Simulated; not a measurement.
# H2Sb4, PBE: a self-consistent calculation at fixed positions

Program: an electronic-structure code (development build), plane waves with its own PAW datasets. The cell is a known structure type with other elements put in, then strained and with its atoms displaced. It was generated, and needn't be a real material.

## Input

Lengths are in Å, energies in eV and positions fractional. Keys for the starting density, mixing and convergence are left out.

```yaml
crystal:
  lattice:
    - [0.00182, 3.336644, 0.019618]
    - [4.674978, -1.665821, -0.002807]
    - [-0.783624, 1.627915, -6.69845]
  atoms:
    - { symbol: H, position: [0.848332, 0.398554, 0.731233] }
    - { symbol: H, position: [0.131081, 0.61001, 0.297198] }
    - { symbol: Sb, position: [0.110968, 0.266604, 0.981732] }
    - { symbol: Sb, position: [0.883339, 0.725591, 0.015184] }
    - { symbol: Sb, position: [0.580718, 0.802102, 0.611247] }
    - { symbol: Sb, position: [0.372838, 0.156417, 0.399738] }
kpoints:
  mp_grid: { grid: [6, 4, 3], shift: [0.5, 0.5, 0.5] }
magnetization:
  spin_polarized: false
scf:
  occupations: { method: fermi_dirac }
  lower_state_search: "off"
hamiltonian:
  pseudopotentials: { kind: paw }
  xc: pbe
basis:
  ecutwfc: 420
```

## Result

- Free energy: -25963.9334 eV per cell, -4327.3222 eV per atom (its zero depends on the PAW datasets)
- Energy extrapolated to zero smearing: -25963.8914 eV per cell
- Valence electrons: 62
- k-points at the start of the run: 36
- Spin: not polarised

Electrons near each atom are the smooth valence density's integral over a sphere (radii in Å: H 0.66, Sb 1.40). The spheres may overlap, only waves up to 11 Å⁻¹ are summed, and the values aren't ionic charges.

| Atom | Electrons |
|---|---|
| H 1 | 0.55 |
| H 2 | 0.54 |
| Sb 3 | 13.30 |
| Sb 4 | 13.31 |
| Sb 5 | 13.05 |
| Sb 6 | 13.03 |

Long-wave Fourier components of the smooth valence density, as its integral over the cell times exp(-iG·r), in electrons:

| h k l | d, Å | Re | Im |
|---|---|---|---|
| 0 0 1 | 6.707 | 5.11 | 1.00 |
| 0 1 0 | 4.643 | 5.85 | 1.29 |
| 0 1 -1 | 4.047 | -1.35 | 0.60 |
| 0 1 1 | 3.623 | -17.5 | -1.89 |
| 0 0 2 | 3.353 | 22.1 | 0.28 |
| 1 0 0 | 3.092 | 0.31 | -1.80 |
| 1 -1 1 | 3.077 | -4.73 | 0.29 |
| 1 -1 0 | 3.038 | 12.0 | -0.12 |
| 1 0 1 | 3.023 | 17.8 | 0.92 |
| 0 1 -2 | 2.884 | -17.2 | -2.43 |
| 1 0 -1 | 2.633 | 27.0 | 3.03 |
| 1 -1 2 | 2.605 | 22.2 | -0.84 |
| 0 1 2 | 2.578 | 16.8 | 0.86 |
| 1 -1 -1 | 2.536 | 16.5 | 0.17 |

This state isn't known to be the ground state.
